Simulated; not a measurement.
# CaF6Pd, PBEsol with spin-orbit coupling: a self-consistent calculation at fixed positions

Program: an electronic-structure code (development build), plane waves with its own PAW datasets. The cell is strained, with displaced atoms. It was generated, and needn't be a real material.

## Input

Lengths are in Å, energies in eV and positions fractional. Keys for the starting density, mixing and convergence are left out.

```yaml
crystal:
  lattice:
    - [2.705117, 4.556673, -0.053914]
    - [-2.597521, 4.494552, -0.059751]
    - [-2.627916, 1.41598, 4.961105]
  atoms:
    - { symbol: Ca, position: [0.519782, 0.030571, 0.494383] }
    - { symbol: F, position: [0.275789, 0.818597, 0.787757] }
    - { symbol: F, position: [0.939568, 0.436725, 0.803443] }
    - { symbol: F, position: [0.664123, 0.085079, 0.778216] }
    - { symbol: F, position: [0.74602, 0.180131, 0.184614] }
    - { symbol: F, position: [0.103977, 0.529542, 0.218738] }
    - { symbol: F, position: [0.353194, 0.918128, 0.1811] }
    - { symbol: Pd, position: [0.011824, 0.993305, 0.003163], spin: 1, spin_axis: [-0.45388, 0.24456, 0.85685] }
kpoints:
  mp_grid: { grid: [4, 5, 4], shift: [0.0, 0.0, 0.0] }
magnetization:
  noncollinear: true
  spin_orbit: true
scf:
  occupations: { method: fermi_dirac }
hamiltonian:
  pseudopotentials: { kind: paw_fr }
  xc: pbesol
basis:
  ecutwfc: 420
```

## Result

- Free energy: -13506.0350 eV per cell, -1688.2544 eV per atom (its zero depends on the PAW datasets)
- Energy extrapolated to zero smearing: -13506.0349 eV per cell
- Valence electrons: 70
- k-points at the start of the run: 80
- Spin: spinor wavefunctions, with every site's spin moment under 0.01 μB

Electrons near each atom are the smooth valence density's integral over a sphere (radii in Å: Ca 1.40, F 0.96, Pd 1.40). The spheres may overlap, only waves up to 11 Å⁻¹ are summed, and the values aren't ionic charges.

| Atom | Electrons |
|---|---|
| Ca 1 | 8.69 |
| F 2 | 6.62 |
| F 3 | 6.67 |
| F 4 | 6.74 |
| F 5 | 6.68 |
| F 6 | 6.68 |
| F 7 | 6.72 |
| Pd 8 | 18.07 |

Long-wave Fourier components of the smooth valence density, as its integral over the cell times exp(-iG·r), in electrons:

| h k l | d, Å | Re | Im |
|---|---|---|---|
| 0 0 1 | 4.982 | 18.5 | 0.10 |
| 1 0 0 | 4.403 | 9.53 | -1.21 |
| 1 1 0 | 4.360 | 8.46 | 1.40 |
| 0 1 1 | 4.316 | 7.31 | 1.74 |
| 1 0 -1 | 3.949 | 24.3 | -1.88 |
| 0 1 0 | 3.898 | 23.9 | -2.06 |
| 1 1 1 | 3.828 | 23.0 | -3.68 |
| 1 1 -1 | 2.917 | 14.4 | -3.99 |
| 1 0 1 | 2.891 | 13.2 | -1.58 |
| 0 1 2 | 2.861 | 12.9 | -3.71 |
| 1 -1 -1 | 2.651 | 5.89 | 0.73 |
| 2 1 0 | 2.648 | -1.37 | -1.12 |
| 1 2 1 | 2.595 | -2.90 | -2.88 |
| 1 0 -2 | 2.522 | 3.75 | -0.95 |

This state isn't known to be the ground state.
